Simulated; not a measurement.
# La4In3Ge3, r2SCAN: a self-consistent calculation at fixed positions

Program: an electronic-structure code (development build), plane waves with its own PAW datasets. The cell is a crystal's, with a point defect. It was generated, and needn't be a real material.

## Input

Lengths are in Å, energies in eV and positions fractional. Keys for the starting density, mixing and convergence are left out.

```yaml
crystal:
  lattice:
    - [7.693474, 0.035183, 0.000962]
    - [0.035183, 7.6545, -0.003111]
    - [0.00055, -0.001778, 4.420395]
  atoms:
    - { symbol: La, position: [0.187988, 0.684686, 0.48352] }
    - { symbol: La, position: [0.326978, 0.186167, 0.563411] }
    - { symbol: La, position: [0.795215, 0.300823, 0.463244] }
    - { symbol: La, position: [0.685779, 0.816756, 0.487448] }
    - { symbol: In, position: [0.021408, 0.987126, 0.95393] }
    - { symbol: In, position: [0.514119, 0.487326, 0.989337] }
    - { symbol: Ge, position: [0.377851, 0.872781, 0.006562] }
    - { symbol: In, position: [0.116366, 0.385987, 0.015071] }
    - { symbol: Ge, position: [0.622835, 0.103108, 0.01286] }
    - { symbol: Ge, position: [0.895566, 0.627185, 0.004482] }
kpoints:
  mp_grid: { grid: [3, 3, 4], shift: [0.0, 0.0, 0.0] }
magnetization:
  spin_polarized: false
scf:
  occupations: { method: gaussian, width: 0.0117 }
  lower_state_search: "off"
hamiltonian:
  pseudopotentials: { kind: paw }
  xc: r2scan
basis:
  ecutwfc: 500
```

## Result

- Free energy: -54809.9237 eV per cell, -5480.9924 eV per atom (its zero depends on the PAW datasets)
- Energy extrapolated to zero smearing: -54809.9232 eV per cell
- Valence electrons: 125
- k-points at the start of the run: 19
- Spin: not polarised

Electrons near each atom are the smooth valence density's integral over a sphere (radii in Å: La 1.40, In 1.40, Ge 1.40). The spheres may overlap, only waves up to 11 Å⁻¹ are summed, and the values aren't ionic charges.

| Atom | Electrons |
|---|---|
| La 1 | 8.25 |
| La 2 | 8.25 |
| La 3 | 8.24 |
| La 4 | 8.23 |
| In 5 | 11.45 |
| In 6 | 11.48 |
| Ge 7 | 13.08 |
| In 8 | 11.75 |
| Ge 9 | 13.11 |
| Ge 10 | 13.11 |

Long-wave Fourier components of the smooth valence density, as its integral over the cell times exp(-iG·r), in electrons:

| h k l | d, Å | Re | Im |
|---|---|---|---|
| 1 0 0 | 7.693 | -1.52 | 0.23 |
| 0 1 0 | 7.654 | 2.30 | 2.78 |
| 1 1 0 | 5.451 | -7.15 | 3.06 |
| 1 -1 0 | 5.401 | -11.5 | -4.12 |
| 0 0 1 | 4.420 | 38.3 | 0.66 |
| 2 0 0 | 3.847 | 6.39 | -2.92 |
| 1 0 1 | 3.833 | 3.57 | 0.30 |
| 1 0 -1 | 3.832 | -3.09 | -0.94 |
| 0 1 -1 | 3.829 | 0.12 | -0.26 |
| 0 2 0 | 3.827 | 5.57 | 0.74 |
| 0 1 1 | 3.827 | 2.21 | 6.02 |
| 2 1 0 | 3.450 | -16.2 | -0.26 |
| 1 2 0 | 3.439 | 13.2 | -2.53 |
| 1 1 -1 | 3.434 | -1.97 | -1.68 |

This state isn't known to be the ground state.
